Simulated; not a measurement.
# Hf11As11, a composed functional: a self-consistent calculation at fixed positions

Program: an electronic-structure code (development build), plane waves with its own PAW datasets. The cell is a slab in vacuum. It was generated, and needn't be a real material.

## Input

Lengths are in Å, energies in eV and positions fractional. Keys for the starting density, mixing and convergence are left out.

```yaml
crystal:
  lattice:
    - [4.061057, 0.0, 0.0]
    - [1.995002, 3.463837, 0.0]
    - [0.0, 0.0, 51.47137785]
  atoms:
    - { symbol: Hf, position: [0.589225, 0.576548, 0.16514032] }
    - { symbol: Hf, position: [0.919822, 0.910474, 0.22765408] }
    - { symbol: Hf, position: [0.268729, 0.225887, 0.29256839] }
    - { symbol: Hf, position: [0.617454, 0.559893, 0.35597597] }
    - { symbol: Hf, position: [0.945409, 0.888907, 0.42058686] }
    - { symbol: Hf, position: [0.287431, 0.225944, 0.48475343] }
    - { symbol: Hf, position: [0.620959, 0.547843, 0.54794577] }
    - { symbol: Hf, position: [0.964492, 0.874008, 0.61113465] }
    - { symbol: Hf, position: [0.307383, 0.199151, 0.67454397] }
    - { symbol: Hf, position: [0.648524, 0.531155, 0.73917993] }
    - { symbol: Hf, position: [9.3e-05, 0.851976, 0.80215529] }
    - { symbol: As, position: [0.26572, 0.24056, 0.19676502] }
    - { symbol: As, position: [0.578636, 0.574801, 0.26064114] }
    - { symbol: As, position: [0.929464, 0.902219, 0.32497973] }
    - { symbol: As, position: [0.275039, 0.236562, 0.38809513] }
    - { symbol: As, position: [0.620177, 0.543761, 0.45191765] }
    - { symbol: As, position: [0.954628, 0.886656, 0.51599086] }
    - { symbol: As, position: [0.284279, 0.226051, 0.57808795] }
    - { symbol: As, position: [0.644581, 0.530558, 0.64305672] }
    - { symbol: As, position: [0.98243, 0.871293, 0.70674006] }
    - { symbol: As, position: [0.318666, 0.189787, 0.77109853] }
    - { symbol: As, position: [0.669604, 0.523992, 0.83485968] }
kpoints:
  mp_grid: { grid: [5, 5, 1], shift: [0.5, 0.5, 0.0] }
magnetization:
  spin_polarized: false
scf:
  occupations: { method: fermi_dirac, width: 0.0164 }
  lower_state_search: "off"
hamiltonian:
  pseudopotentials: { kind: paw }
  xc:
    exchange: { pbe: { weight: 1.0, kappa: 0.555, mu: 0.1609 } }
    correlation: { pbe: { weight: 1.0, beta: 0.0362 } }
efield:
  axis: 3
  dipole_correction: true
basis:
  ecutwfc: 420
```

## Result

- Free energy: -225389.3105 eV per cell, -10244.9687 eV per atom (its zero depends on the PAW datasets)
- Energy extrapolated to zero smearing: -225389.3037 eV per cell
- Valence electrons: 451
- k-points at the start of the run: 13
- Spin: not polarised

Electrons near each atom are the smooth valence density's integral over a sphere (radii in Å: Hf 1.40, As 1.40). The spheres may overlap, only waves up to 11 Å⁻¹ are summed, and the values aren't ionic charges.

| Atom | Electrons |
|---|---|
| Hf 1 | 23.62 |
| Hf 2 | 23.75 |
| Hf 3 | 23.74 |
| Hf 4 | 23.76 |
| Hf 5 | 23.75 |
| Hf 6 | 23.75 |
| Hf 7 | 23.78 |
| Hf 8 | 23.73 |
| Hf 9 | 23.75 |
| Hf 10 | 23.73 |
| Hf 11 | 23.74 |
| As 12 | 14.22 |
| As 13 | 14.21 |
| As 14 | 14.23 |
| As 15 | 14.21 |
| As 16 | 14.22 |
| As 17 | 14.24 |
| As 18 | 14.24 |
| As 19 | 14.24 |
| As 20 | 14.21 |
| As 21 | 14.24 |
| As 22 | 13.84 |

Long-wave Fourier components of the smooth valence density, as its integral over the cell times exp(-iG·r), in electrons:

| h k l | d, Å | Re | Im |
|---|---|---|---|
| 0 0 1 | 51.471 | -165 | -4.58 |
| 0 0 2 | 25.736 | -96.9 | -6.34 |
| 0 0 3 | 17.157 | -23.1 | -1.15 |
| 0 0 4 | 12.868 | 29.3 | 2.80 |
| 0 0 5 | 10.294 | 41.6 | 8.04 |
| 0 0 6 | 8.579 | 21.9 | 2.83 |
| 0 0 7 | 7.353 | -10.0 | -2.92 |
| 0 0 8 | 6.434 | -25.8 | -7.64 |
| 0 0 9 | 5.719 | -15.5 | -4.08 |
| 0 0 10 | 5.147 | -1.39 | 0.27 |
| 0 0 11 | 4.679 | 14.1 | 6.69 |
| 0 0 12 | 4.289 | 16.9 | 10.4 |
| 0 0 13 | 3.959 | 2.47 | 6.13 |
| 0 0 14 | 3.676 | -2.43 | -11.6 |

This state isn't known to be the ground state.
